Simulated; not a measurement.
# Cl4O8Rb4, r2SCAN: a self-consistent calculation at fixed positions

Program: an electronic-structure code (development build), plane waves with its own PAW datasets. The cell is a known structure type with other elements put in, then strained and with its atoms displaced. It was generated, and needn't be a real material.

## Input

Lengths are in Å, energies in eV and positions fractional. Keys for the starting density, mixing and convergence are left out.

```yaml
crystal:
  lattice:
    - [12.490812, -0.010944, -0.026759]
    - [-0.006103, 6.943703, -0.001833]
    - [-0.008586, -0.001055, 3.988436]
  atoms:
    - { symbol: Cl, position: [0.439168, 0.068031, 0.999891] }
    - { symbol: Cl, position: [0.558039, 0.934712, 0.995512] }
    - { symbol: Cl, position: [0.9397, 0.430497, 0.999017] }
    - { symbol: Cl, position: [0.058246, 0.55475, 0.007591] }
    - { symbol: O, position: [0.451938, 0.260658, 0.984502] }
    - { symbol: O, position: [0.548445, 0.73944, 0.996213] }
    - { symbol: O, position: [0.952121, 0.24284, 0.9996] }
    - { symbol: O, position: [0.049444, 0.756785, 0.991615] }
    - { symbol: O, position: [0.348076, 0.976313, 0.998223] }
    - { symbol: O, position: [0.652496, 0.03027, 0.994167] }
    - { symbol: O, position: [0.846992, 0.527636, 0.002605] }
    - { symbol: O, position: [0.147456, 0.468181, 0.004322] }
    - { symbol: Rb, position: [0.348377, 0.598154, 0.492094] }
    - { symbol: Rb, position: [0.651212, 0.405196, 0.497134] }
    - { symbol: Rb, position: [0.84872, 0.905209, 0.503968] }
    - { symbol: Rb, position: [0.152782, 0.09498, 0.488611] }
kpoints:
  mp_grid: { grid: [2, 3, 5], shift: [0.0, 0.5, 0.0] }
magnetization:
  spin_polarized: false
scf:
  occupations: { method: fermi_dirac }
  lower_state_search: "off"
hamiltonian:
  pseudopotentials: { kind: paw }
  xc: r2scan
basis:
  ecutwfc: 500
```

## Result

- Free energy: -21953.3657 eV per cell, -1372.0854 eV per atom (its zero depends on the PAW datasets)
- Energy extrapolated to zero smearing: -21953.2571 eV per cell
- Valence electrons: 112
- k-points at the start of the run: 16
- Spin: not polarised

Electrons near each atom are the smooth valence density's integral over a sphere (radii in Å: Cl 1.28, O 0.95, Rb 1.40). The spheres may overlap, only waves up to 11 Å⁻¹ are summed, and the values aren't ionic charges.

| Atom | Electrons |
|---|---|
| Cl 1 | 10.61 |
| Cl 2 | 10.25 |
| Cl 3 | 10.69 |
| Cl 4 | 10.58 |
| O 5 | 6.16 |
| O 6 | 6.14 |
| O 7 | 6.24 |
| O 8 | 6.04 |
| O 9 | 6.27 |
| O 10 | 6.16 |
| O 11 | 6.18 |
| O 12 | 6.35 |
| Rb 13 | 7.44 |
| Rb 14 | 7.44 |
| Rb 15 | 7.44 |
| Rb 16 | 7.44 |

Long-wave Fourier components of the smooth valence density, as its integral over the cell times exp(-iG·r), in electrons:

| h k l | d, Å | Re | Im |
|---|---|---|---|
| 1 0 0 | 12.491 | 0.05 | 0.03 |
| 0 1 0 | 6.944 | -0.26 | -0.82 |
| 2 0 0 | 6.245 | 19.2 | 0.05 |
| 1 -1 0 | 6.074 | -17.9 | 0.03 |
| 1 1 0 | 6.064 | -18.2 | -0.69 |
| 2 -1 0 | 4.647 | -1.55 | 0.60 |
| 2 1 0 | 4.639 | 0.23 | 0.07 |
| 3 0 0 | 4.164 | 0.06 | -0.47 |
| 0 0 1 | 3.988 | 36.1 | 0.20 |
| 1 0 -1 | 3.804 | 0.78 | 0.90 |
| 1 0 1 | 3.795 | -0.57 | -0.68 |
| 3 -1 0 | 3.574 | -3.37 | 0.70 |
| 3 1 0 | 3.568 | -3.72 | 0.23 |
| 0 2 0 | 3.472 | 17.5 | 0.20 |

This state isn't known to be the ground state.
